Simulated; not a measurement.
# O6V2B2, PBE: a self-consistent calculation at fixed positions

Program: an electronic-structure code (development build), plane waves with its own PAW datasets. The cell is strained, with displaced atoms. It was generated, and needn't be a real material.

## Input

Lengths are in Å, energies in eV and positions fractional. Keys for the starting density, mixing and convergence are left out.

```yaml
crystal:
  lattice:
    - [2.284513, 3.957752, -0.0156]
    - [-2.296217, 3.964509, 0.002309]
    - [-2.311062, 1.31572, 4.793867]
  atoms:
    - { symbol: O, position: [0.923864, 0.533418, 0.717428] }
    - { symbol: O, position: [0.508108, 0.223373, 0.744515] }
    - { symbol: O, position: [0.261727, 0.7827, 0.77121] }
    - { symbol: O, position: [0.06271, 0.495609, 0.249925] }
    - { symbol: O, position: [0.4662, 0.786582, 0.247454] }
    - { symbol: O, position: [0.731296, 0.198294, 0.254534] }
    - { symbol: V, position: [0.026991, 0.957903, 0.014284] }
    - { symbol: V, position: [0.528615, 0.989311, 0.505998] }
    - { symbol: B, position: [0.252539, 0.491934, 0.735199] }
    - { symbol: B, position: [0.767459, 0.49517, 0.250279] }
kpoints:
  mp_grid: { grid: [5, 5, 4], shift: [0.5, 0.0, 0.5] }
magnetization:
  spin_polarized: false
scf:
  occupations: { method: fermi_dirac }
  lower_state_search: "off"
hamiltonian:
  pseudopotentials: { kind: paw }
  xc: pbe
basis:
  ecutwfc: 420
```

## Result

- Free energy: -9546.1526 eV per cell, -954.6153 eV per atom (its zero depends on the PAW datasets)
- Energy extrapolated to zero smearing: -9545.9529 eV per cell
- Valence electrons: 68
- k-points at the start of the run: 50
- Spin: not polarised

Electrons near each atom are the smooth valence density's integral over a sphere (radii in Å: O 0.95, V 1.40, B 1.15). The spheres may overlap, only waves up to 11 Å⁻¹ are summed, and the values aren't ionic charges.

| Atom | Electrons |
|---|---|
| O 1 | 5.94 |
| O 2 | 6.11 |
| O 3 | 5.87 |
| O 4 | 5.98 |
| O 5 | 5.95 |
| O 6 | 5.89 |
| V 7 | 12.80 |
| V 8 | 13.28 |
| B 9 | 5.95 |
| B 10 | 5.30 |

Long-wave Fourier components of the smooth valence density, as the integral over the cell of the density times exp(-iG·r), in electrons:

| h k l | d, Å | Re | Im |
|---|---|---|---|
| 0 0 1 | 4.787 | -0.85 | -0.68 |
| 0 1 1 | 3.832 | 0.19 | 1.52 |
| 1 1 0 | 3.822 | -0.97 | 3.22 |
| 1 0 0 | 3.810 | -1.67 | -0.39 |
| 1 0 -1 | 3.480 | 10.0 | -2.83 |
| 0 1 0 | 3.467 | 9.75 | 3.83 |
| 1 1 1 | 3.463 | 13.3 | -1.87 |
| 0 1 2 | 2.670 | 20.5 | 2.07 |
| 1 1 -1 | 2.665 | 21.0 | 0.75 |
| 1 0 1 | 2.649 | 19.5 | -4.88 |
| 0 0 2 | 2.393 | -10.1 | -2.63 |
| 1 0 -2 | 2.334 | 0.30 | 2.17 |
| 0 1 -1 | 2.321 | 1.08 | 2.79 |
| 1 1 2 | 2.321 | 0.74 | 2.26 |

This state isn't known to be the ground state.
